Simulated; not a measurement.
# TiMnO2, PBE with on-site exact exchange: a self-consistent calculation at fixed positions

Program: an electronic-structure code (development build), plane waves with its own PAW datasets. The cell is a known structure type with other elements put in, at an estimated volume. It was generated, and needn't be a real material.

## Input

Lengths are in Å, energies in eV and positions fractional. Keys for the starting density, mixing and convergence are left out.

```yaml
crystal:
  lattice:
    - [0.0, 2.90945355, 0.0]
    - [2.78940301, -1.45472627, 0.0]
    - [1.49983143, 0.0, -5.75792309]
  atoms:
    - { symbol: Ti, position: [0.5, 0.0, 0.5], spin: 1.0 }
    - { symbol: Mn, position: [0.0, 0.0, 0.0], spin: -4.5 }
    - { symbol: O, position: [0.416, 0.832, 0.857], spin: 0.0 }
    - { symbol: O, position: [0.584, 0.168, 0.143], spin: 0.0 }
kpoints:
  mp_grid: { grid: [7, 7, 3], shift: [0.0, 0.0, 0.0] }
magnetization:
  spin_polarized: true
scf:
  occupations: { method: fermi_dirac }
hamiltonian:
  pseudopotentials: { kind: paw }
  xc: pbe
  hubbard:
    projectors: all-electron-ortho-atomic
    sites:
      - { species: Mn, l: d, exx: { coeff: 0.3 } }
      - { species: Ti, l: d, exx: { coeff: 0.23 } }
basis:
  ecutwfc: 420
```

## Result

- Free energy: -7522.7191 eV per cell, -1880.6798 eV per atom (its zero depends on the PAW datasets)
- Energy extrapolated to zero smearing: -7522.6947 eV per cell
- Valence electrons: 39
- k-points at the start of the run: 44
- Spin: collinear
- Total spin moment of the cell: about -3.0 μB

Electrons near each atom are the smooth valence density's integral over a sphere (radii in Å: Ti 1.40, Mn 1.40, O 0.95). The spheres may overlap, only waves up to 11 Å⁻¹ are summed, and the values aren't ionic charges. The spin moments are the program's own, from other spheres that don't overlap.

| Atom | Electrons | Spin moment, μB |
|---|---|---|
| Ti 1 | 10.88 | 0.55 |
| Mn 2 | 16.02 | -3.15 |
| O 3 | 5.91 | -0.03 |
| O 4 | 5.91 | -0.03 |

Long-wave Fourier components of the smooth valence density, as its integral over the cell times exp(-iG·r), in electrons:

| h k l | d, Å | Re | Im |
|---|---|---|---|
| 0 0 1 | 5.758 | 9.94 | 0.00 |
| 0 0 2 | 2.879 | 15.2 | 0.00 |
| 0 1 1 | 2.722 | -0.12 | 0.00 |
| 0 1 0 | 2.699 | 20.2 | 0.00 |
| 1 0 0 | 2.561 | -3.95 | 0.00 |
| 1 -1 0 | 2.561 | -3.95 | 0.00 |
| 1 -1 -1 | 2.451 | 13.8 | 0.00 |
| 1 0 1 | 2.451 | 13.8 | 0.00 |
| 0 1 2 | 2.276 | 7.09 | 0.00 |
| 1 -1 1 | 2.243 | 7.14 | 0.00 |
| 1 0 -1 | 2.243 | 7.14 | 0.00 |
| 0 1 -1 | 2.237 | 9.74 | 0.00 |
| 1 0 2 | 2.038 | 7.10 | 0.00 |
| 1 -1 -2 | 2.038 | 7.10 | 0.00 |

This state isn't known to be the ground state.
